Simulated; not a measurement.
# CoBr2, BLYP: a self-consistent calculation at fixed positions

Program: an electronic-structure code (development build), plane waves with its own PAW datasets. The cell is a slab in vacuum. It was generated, and needn't be a real material.

## Input

Lengths are in Å, energies in eV and positions fractional. Keys for the starting density, mixing and convergence are left out.

```yaml
crystal:
  lattice:
    - [6.308443, 0.0, 0.0]
    - [0.056726, 3.753356, 0.0]
    - [0.0, 0.0, 19.19470187]
  atoms:
    - { symbol: Co, position: [0.987877, 0.25264, 0.49881566] }
    - { symbol: Br, position: [0.218982, 0.721674, 0.55716947] }
    - { symbol: Br, position: [0.739314, 0.806576, 0.44283053] }
kpoints:
  mp_grid: { grid: [3, 5, 1], shift: [0.5, 0.0, 0.0] }
magnetization:
  spin_polarized: false
scf:
  occupations: { method: fermi_dirac }
  lower_state_search: "off"
hamiltonian:
  pseudopotentials: { kind: paw }
  xc: blyp
efield:
  axis: 3
  dipole_correction: true
basis:
  ecutwfc: 420
```

## Result

- Free energy: -10723.7157 eV per cell, -3574.5719 eV per atom (its zero depends on the PAW datasets)
- Energy extrapolated to zero smearing: -10723.5743 eV per cell
- Valence electrons: 31
- k-points at the start of the run: 8
- Spin: not polarised

Electrons near each atom are the smooth valence density's integral over a sphere (radii in Å: Co 1.39, Br 1.40). The spheres may overlap, only waves up to 11 Å⁻¹ are summed, and the values aren't ionic charges.

| Atom | Electrons |
|---|---|
| Co 1 | 15.94 |
| Br 2 | 5.96 |
| Br 3 | 5.94 |

Long-wave Fourier components of the smooth valence density, as the integral over the cell of the density times exp(-iG·r), in electrons:

| h k l | d, Å | Re | Im |
|---|---|---|---|
| 0 0 1 | 19.195 | -29.6 | -0.13 |
| 0 0 2 | 9.597 | 26.0 | 0.24 |
| 0 0 3 | 6.398 | -21.1 | -0.35 |
| 1 0 0 | 6.308 | 16.3 | 1.30 |
| 1 0 1 | 5.992 | -12.2 | -0.88 |
| 1 0 -1 | 5.992 | -20.0 | -1.68 |
| 1 0 2 | 5.271 | 8.65 | 0.54 |
| 1 0 -2 | 5.271 | 22.4 | 1.90 |
| 0 0 4 | 4.799 | 16.1 | 0.43 |
| 1 0 3 | 4.492 | -6.51 | -0.38 |
| 1 0 -3 | 4.492 | -22.9 | -1.89 |
| 0 0 5 | 3.839 | -12.1 | -0.50 |
| 1 0 4 | 3.819 | 5.89 | 0.42 |
| 1 0 -4 | 3.819 | 21.6 | 1.67 |

This state isn't known to be the ground state. Spin polarisation was switched off, and a magnetic state may lie much lower.
